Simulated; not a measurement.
# Cu2Ni4S7, PBE: a self-consistent calculation at fixed positions

Program: an electronic-structure code (development build), plane waves with its own PAW datasets. The cell is a crystal's, with a point defect. It was generated, and needn't be a real material.

## Input

Lengths are in Å, energies in eV and positions fractional. Keys for the starting density, mixing and convergence are left out.

```yaml
crystal:
  lattice:
    - [0.373872, 4.758856, 4.652754]
    - [4.978349, 0.227312, 4.799314]
    - [5.157457, 5.084525, 0.048203]
  atoms:
    - { symbol: Cu, position: [0.134609, 0.129647, 0.095248] }
    - { symbol: Cu, position: [0.883331, 0.889029, 0.879641] }
    - { symbol: Ni, position: [0.461718, 0.49566, 0.543109] }
    - { symbol: Ni, position: [0.993497, 0.508398, 0.52592] }
    - { symbol: Ni, position: [0.516048, 0.495184, 0.999897] }
    - { symbol: Ni, position: [0.517326, 0.979462, 0.511756] }
    - { symbol: S, position: [0.28626, 0.251458, 0.2459] }
    - { symbol: S, position: [0.315782, 0.729137, 0.737043] }
    - { symbol: S, position: [0.24727, 0.272261, 0.71239] }
    - { symbol: S, position: [0.741386, 0.24498, 0.746035] }
    - { symbol: S, position: [0.747742, 0.278952, 0.263779] }
    - { symbol: S, position: [0.242585, 0.755375, 0.256025] }
    - { symbol: S, position: [0.764654, 0.728256, 0.289983] }
kpoints:
  mp_grid: { grid: [4, 4, 3], shift: [0.0, 0.5, 0.5] }
magnetization:
  spin_polarized: false
scf:
  occupations: { method: fermi_dirac }
  lower_state_search: "off"
hamiltonian:
  pseudopotentials: { kind: paw }
  xc: pbe
basis:
  ecutwfc: 420
```

## Result

- Free energy: -42924.4918 eV per cell, -3301.8840 eV per atom (its zero depends on the PAW datasets)
- Energy extrapolated to zero smearing: -42924.3470 eV per cell
- Valence electrons: 152
- k-points at the start of the run: 24
- Spin: not polarised

Electrons near each atom are the smooth valence density's integral over a sphere (radii in Å: Cu 1.40, Ni 1.38, S 1.32). The spheres may overlap, only waves up to 11 Å⁻¹ are summed, and the values aren't ionic charges.

| Atom | Electrons |
|---|---|
| Cu 1 | 19.24 |
| Cu 2 | 18.94 |
| Ni 3 | 18.06 |
| Ni 4 | 17.85 |
| Ni 5 | 17.63 |
| Ni 6 | 17.75 |
| S 7 | 5.22 |
| S 8 | 5.56 |
| S 9 | 5.66 |
| S 10 | 5.61 |
| S 11 | 5.43 |
| S 12 | 5.44 |
| S 13 | 5.32 |

Long-wave Fourier components of the smooth valence density, as its integral over the cell times exp(-iG·r), in electrons:

| h k l | d, Å | Re | Im |
|---|---|---|---|
| 1 1 1 | 5.773 | 13.1 | 0.55 |
| 0 0 1 | 5.699 | -8.24 | 5.61 |
| 0 1 0 | 5.435 | -10.0 | -4.13 |
| 1 0 0 | 5.213 | -10.0 | -5.26 |
| 0 1 1 | 4.854 | 8.41 | -8.53 |
| 1 0 1 | 4.784 | 7.20 | -1.38 |
| 1 1 0 | 4.698 | 4.50 | 2.69 |
| 1 1 2 | 3.620 | -33.6 | 0.79 |
| 1 2 1 | 3.450 | -32.8 | 9.63 |
| 0 1 -1 | 3.393 | 27.0 | -2.08 |
| 2 1 1 | 3.312 | -33.7 | 5.07 |
| 1 0 -1 | 3.306 | 25.5 | 1.83 |
| 1 -1 0 | 3.227 | 27.2 | 3.10 |
| 1 2 2 | 3.041 | -51.9 | -3.97 |

This state isn't known to be the ground state.
